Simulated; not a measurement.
# YAu2Pt2, a composed functional: a self-consistent calculation at fixed positions

Program: an electronic-structure code (development build), plane waves with its own PAW datasets. The cell is a known structure type with other elements put in, at an estimated volume. It was generated, and needn't be a real material.

## Input

Lengths are in Å, energies in eV and positions fractional. Keys for the starting density, mixing and convergence are left out.

```yaml
crystal:
  lattice:
    - [0.0, 4.306558, 0.0]
    - [4.306558, 0.0, 0.0]
    - [2.153279, 2.153279, -5.078873]
  atoms:
    - { symbol: "Y", position: [0.0, 0.0, 0.0] }
    - { symbol: Au, position: [0.375, 0.375, 0.25] }
    - { symbol: Au, position: [0.625, 0.625, 0.75] }
    - { symbol: Pt, position: [0.75, 0.25, 0.5] }
    - { symbol: Pt, position: [0.25, 0.75, 0.5] }
kpoints:
  mp_grid: { grid: [5, 5, 4], shift: [0.5, 0.5, 0.5] }
magnetization:
  spin_polarized: false
scf:
  occupations: { method: fermi_dirac }
  lower_state_search: "off"
hamiltonian:
  pseudopotentials: { kind: paw }
  xc:
    exchange: { pbe: { weight: 1.0, kappa: 1.292, mu: 0.219 } }
    correlation: lda
basis:
  ecutwfc: 420
```

## Result

- Free energy: -55649.0265 eV per cell, -11129.8053 eV per atom (its zero depends on the PAW datasets)
- Energy extrapolated to zero smearing: -55648.9931 eV per cell
- Valence electrons: 85
- k-points at the start of the run: 30
- Spin: not polarised

Electrons near each atom are the smooth valence density's integral over a sphere (radii in Å: Y 1.40, Au 1.40, Pt 1.40). The spheres may overlap, only waves up to 11 Å⁻¹ are summed, and the values aren't ionic charges.

| Atom | Electrons |
|---|---|
| Y 1 | 8.69 |
| Au 2 | 18.39 |
| Au 3 | 18.39 |
| Pt 4 | 17.32 |
| Pt 5 | 17.32 |

Long-wave Fourier components of the smooth valence density, as its integral over the cell times exp(-iG·r), in electrons:

| h k l | d, Å | Re | Im |
|---|---|---|---|
| 0 0 1 | 5.079 | -21.9 | 0.00 |
| 0 1 0 | 3.965 | -13.4 | 0.00 |
| 0 1 1 | 3.965 | -13.4 | 0.00 |
| 1 0 0 | 3.965 | -13.4 | 0.00 |
| 1 0 1 | 3.965 | -13.4 | 0.00 |
| 1 1 1 | 3.045 | 6.89 | 0.00 |
| 1 -1 0 | 3.045 | 6.89 | 0.00 |
| 0 1 2 | 2.662 | 19.2 | 0.00 |
| 0 1 -1 | 2.662 | 19.2 | 0.00 |
| 1 0 2 | 2.662 | 19.2 | 0.00 |
| 1 0 -1 | 2.662 | 19.2 | 0.00 |
| 1 1 0 | 2.612 | 23.3 | 0.00 |
| 1 1 2 | 2.612 | 23.3 | 0.00 |
| 1 -1 1 | 2.612 | 23.3 | 0.00 |

This state isn't known to be the ground state.
